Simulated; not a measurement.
# Sb2W4, PBE: a self-consistent calculation at fixed positions

Program: an electronic-structure code (development build), plane waves with its own PAW datasets. The cell is a known structure type with other elements put in, then strained and with its atoms displaced. It was generated, and needn't be a real material.

## Input

Lengths are in Å, energies in eV and positions fractional. Keys for the starting density, mixing and convergence are left out.

```yaml
crystal:
  lattice:
    - [0.003402, 4.143845, 4.048516]
    - [3.994664, 0.025255, 4.026663]
    - [4.023262, 4.15059, -0.003342]
  atoms:
    - { symbol: Sb, position: [0.01666, 0.96328, 0.047532] }
    - { symbol: Sb, position: [0.243175, 0.256311, 0.233944] }
    - { symbol: W, position: [0.624723, 0.591078, 0.641022] }
    - { symbol: W, position: [0.176447, 0.57175, 0.635706] }
    - { symbol: W, position: [0.671213, 0.649625, 0.121438] }
    - { symbol: W, position: [0.645932, 0.123908, 0.58363] }
kpoints:
  mp_grid: { grid: [4, 4, 4], shift: [0.5, 0.5, 0.0] }
magnetization:
  spin_polarized: false
scf:
  occupations: { method: fermi_dirac }
  lower_state_search: "off"
hamiltonian:
  pseudopotentials: { kind: paw }
  xc: pbe
basis:
  ecutwfc: 420
```

## Result

- Free energy: -54501.8939 eV per cell, -9083.6490 eV per atom (its zero depends on the PAW datasets)
- Energy extrapolated to zero smearing: -54501.7966 eV per cell
- Valence electrons: 86
- k-points at the start of the run: 32
- Spin: not polarised

Electrons near each atom are the smooth valence density's integral over a sphere (radii in Å: Sb 1.40, W 1.40). The spheres may overlap, only waves up to 11 Å⁻¹ are summed, and the values aren't ionic charges.

| Atom | Electrons |
|---|---|
| Sb 1 | 12.94 |
| Sb 2 | 12.94 |
| W 3 | 12.27 |
| W 4 | 12.29 |
| W 5 | 12.24 |
| W 6 | 12.29 |

Long-wave Fourier components of the smooth valence density, as its integral over the cell times exp(-iG·r), in electrons:

| h k l | d, Å | Re | Im |
|---|---|---|---|
| 0 0 1 | 4.702 | -2.78 | -0.96 |
| 1 1 1 | 4.696 | -7.28 | -1.24 |
| 1 0 0 | 4.692 | -2.09 | 2.73 |
| 0 1 0 | 4.658 | -6.11 | 2.34 |
| 1 0 1 | 4.135 | 5.93 | -6.81 |
| 1 1 0 | 4.039 | -1.05 | 2.42 |
| 0 1 1 | 4.007 | 2.39 | -1.40 |
| 2 1 1 | 2.896 | 15.7 | -3.92 |
| 1 1 2 | 2.889 | 16.1 | 2.19 |
| 0 1 -1 | 2.883 | 15.4 | 11.0 |
| 1 -1 0 | 2.866 | 18.0 | 0.65 |
| 1 0 -1 | 2.854 | 16.9 | 3.08 |
| 1 2 1 | 2.836 | 16.0 | -3.97 |
| 2 1 2 | 2.488 | 9.49 | -23.3 |

This state isn't known to be the ground state.
